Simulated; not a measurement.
# Cs2Se2Sr2, PBE with spin-orbit coupling: a self-consistent calculation at fixed positions

Program: an electronic-structure code (development build), plane waves with its own PAW datasets. The cell is a known structure type with other elements put in, at an estimated volume. It was generated, and needn't be a real material.

## Input

Lengths are in Å, energies in eV and positions fractional. Keys for the starting density, mixing and convergence are left out.

```yaml
crystal:
  lattice:
    - [5.200082, 0.0, 0.0]
    - [0.0, 5.200082, 0.0]
    - [0.0, 0.0, 8.427467]
  atoms:
    - { symbol: Cs, position: [0.25, 0.25, 0.65] }
    - { symbol: Cs, position: [0.75, 0.75, 0.35] }
    - { symbol: Se, position: [0.25, 0.25, 0.21] }
    - { symbol: Se, position: [0.75, 0.75, 0.79] }
    - { symbol: Sr, position: [0.75, 0.25, 0.0] }
    - { symbol: Sr, position: [0.25, 0.75, 0.0] }
kpoints:
  mp_grid: { grid: [4, 4, 2], shift: [0.0, 0.0, 0.0] }
magnetization:
  noncollinear: true
  spin_orbit: true
scf:
  occupations: { method: fermi_dirac, width: 0.0951 }
hamiltonian:
  pseudopotentials: { kind: paw_fr }
  xc: pbe
basis:
  ecutwfc: 420
```

## Result

- Free energy: -29383.6269 eV per cell, -4897.2711 eV per atom (its zero depends on the PAW datasets)
- Energy extrapolated to zero smearing: -29383.5300 eV per cell
- Valence electrons: 70
- k-points at the start of the run: 12
- Spin: spinor wavefunctions, with every site's spin moment under 0.01 μB

Electrons near each atom are the smooth valence density's integral over a sphere (radii in Å: Cs 1.40, Se 1.40, Sr 1.40). The spheres may overlap, only waves up to 11 Å⁻¹ are summed, and the values aren't ionic charges.

| Atom | Electrons |
|---|---|
| Cs 1 | 6.70 |
| Cs 2 | 6.70 |
| Se 3 | 15.00 |
| Se 4 | 15.00 |
| Sr 5 | 8.12 |
| Sr 6 | 8.12 |

Long-wave Fourier components of the smooth valence density, as its integral over the cell times exp(-iG·r), in electrons:

| h k l | d, Å | Re | Im |
|---|---|---|---|
| 0 0 1 | 8.428 | 16.3 | 0.00 |
| 0 1 1 | 4.425 | -17.5 | 0.00 |
| 0 1 -1 | 4.425 | 17.5 | 0.00 |
| 1 0 1 | 4.425 | -17.5 | 0.00 |
| 1 0 -1 | 4.425 | 17.5 | 0.00 |
| 0 0 2 | 4.214 | -13.2 | 0.00 |
| 1 1 0 | 3.677 | -21.8 | 0.00 |
| 1 -1 0 | 3.677 | 21.8 | 0.00 |
| 1 1 1 | 3.370 | 8.96 | 0.00 |
| 1 1 -1 | 3.370 | 8.96 | 0.00 |
| 1 -1 1 | 3.370 | -8.96 | 0.00 |
| 1 -1 -1 | 3.370 | -8.96 | 0.00 |
| 0 1 2 | 3.274 | -17.7 | 0.00 |
| 0 1 -2 | 3.274 | 17.7 | 0.00 |

This state isn't known to be the ground state.
